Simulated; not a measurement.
# Cr3Sn8, PBE with spin-orbit coupling: a self-consistent calculation at fixed positions

Program: an electronic-structure code (development build), plane waves with its own PAW datasets. The cell is a crystal's, with a point defect. It was generated, and needn't be a real material.

## Input

Lengths are in Å, energies in eV and positions fractional. Keys for the starting density, mixing and convergence are left out.

```yaml
crystal:
  lattice:
    - [0.046279, 5.256811, -0.075426]
    - [-0.176927, -2.756828, 9.272646]
    - [4.631292, 2.668626, -0.116214]
  atoms:
    - { symbol: Cr, position: [0.117118, 0.224203, 0.973959] }
    - { symbol: Cr, position: [0.127039, 0.23053, 0.539196] }
    - { symbol: Cr, position: [0.425914, 0.70549, 0.460072] }
    - { symbol: Sn, position: [0.394283, 0.851681, 0.014656] }
    - { symbol: Sn, position: [0.613032, 0.184803, 0.995021] }
    - { symbol: Sn, position: [0.823993, 0.680524, 0.465936] }
    - { symbol: Sn, position: [0.693112, 0.335681, 0.467951] }
    - { symbol: Sn, position: [0.814231, 0.996098, 0.309495] }
    - { symbol: Sn, position: [0.141707, 0.001977, 0.674917] }
    - { symbol: Sn, position: [0.40218, 0.510416, 0.18661] }
    - { symbol: Sn, position: [0.128046, 0.50953, 0.79317] }
kpoints:
  mp_grid: { grid: [4, 2, 4], shift: [0.0, 0.5, 0.0] }
magnetization:
  noncollinear: true
  spin_orbit: true
scf:
  occupations: { method: fermi_dirac, width: 0.0303 }
hamiltonian:
  pseudopotentials: { kind: paw_fr }
  xc: pbe
basis:
  ecutwfc: 420
```

## Result

- Free energy: -58337.5492 eV per cell, -5303.4136 eV per atom (its zero depends on the PAW datasets)
- Energy extrapolated to zero smearing: -58337.5353 eV per cell
- Valence electrons: 154
- k-points at the start of the run: 16
- Spin: spinor wavefunctions, with every site's spin moment under 0.01 μB

Electrons near each atom are the smooth valence density's integral over a sphere (radii in Å: Cr 1.40, Sn 1.40). The spheres may overlap, only waves up to 11 Å⁻¹ are summed, and the values aren't ionic charges.

| Atom | Electrons |
|---|---|
| Cr 1 | 13.78 |
| Cr 2 | 13.74 |
| Cr 3 | 14.09 |
| Sn 4 | 12.24 |
| Sn 5 | 12.50 |
| Sn 6 | 12.50 |
| Sn 7 | 12.36 |
| Sn 8 | 12.33 |
| Sn 9 | 12.47 |
| Sn 10 | 12.55 |
| Sn 11 | 12.41 |

Long-wave Fourier components of the smooth valence density, as its integral over the cell times exp(-iG·r), in electrons:

| h k l | d, Å | Re | Im |
|---|---|---|---|
| 0 1 0 | 9.228 | 0.92 | -12.6 |
| 0 2 0 | 4.614 | -11.9 | -11.6 |
| 0 0 1 | 4.606 | -12.5 | -3.20 |
| 1 -1 1 | 4.505 | -8.86 | 0.03 |
| 1 0 1 | 4.419 | 10.7 | 5.94 |
| 1 -1 0 | 4.409 | 7.92 | 22.4 |
| 1 0 0 | 4.393 | 0.46 | -13.6 |
| 0 1 -1 | 4.177 | -0.91 | -14.0 |
| 0 1 1 | 4.067 | 16.7 | -9.66 |
| 1 -2 1 | 3.757 | -8.05 | 11.0 |
| 1 -2 0 | 3.662 | 7.89 | 2.05 |
| 1 1 0 | 3.635 | 9.02 | -13.3 |
| 1 1 1 | 3.613 | 6.91 | -3.67 |
| 0 2 -1 | 3.315 | 6.41 | 4.33 |

A later search on this cell and these settings reached a state 3.6 meV per atom lower, so the state above isn't the ground state.
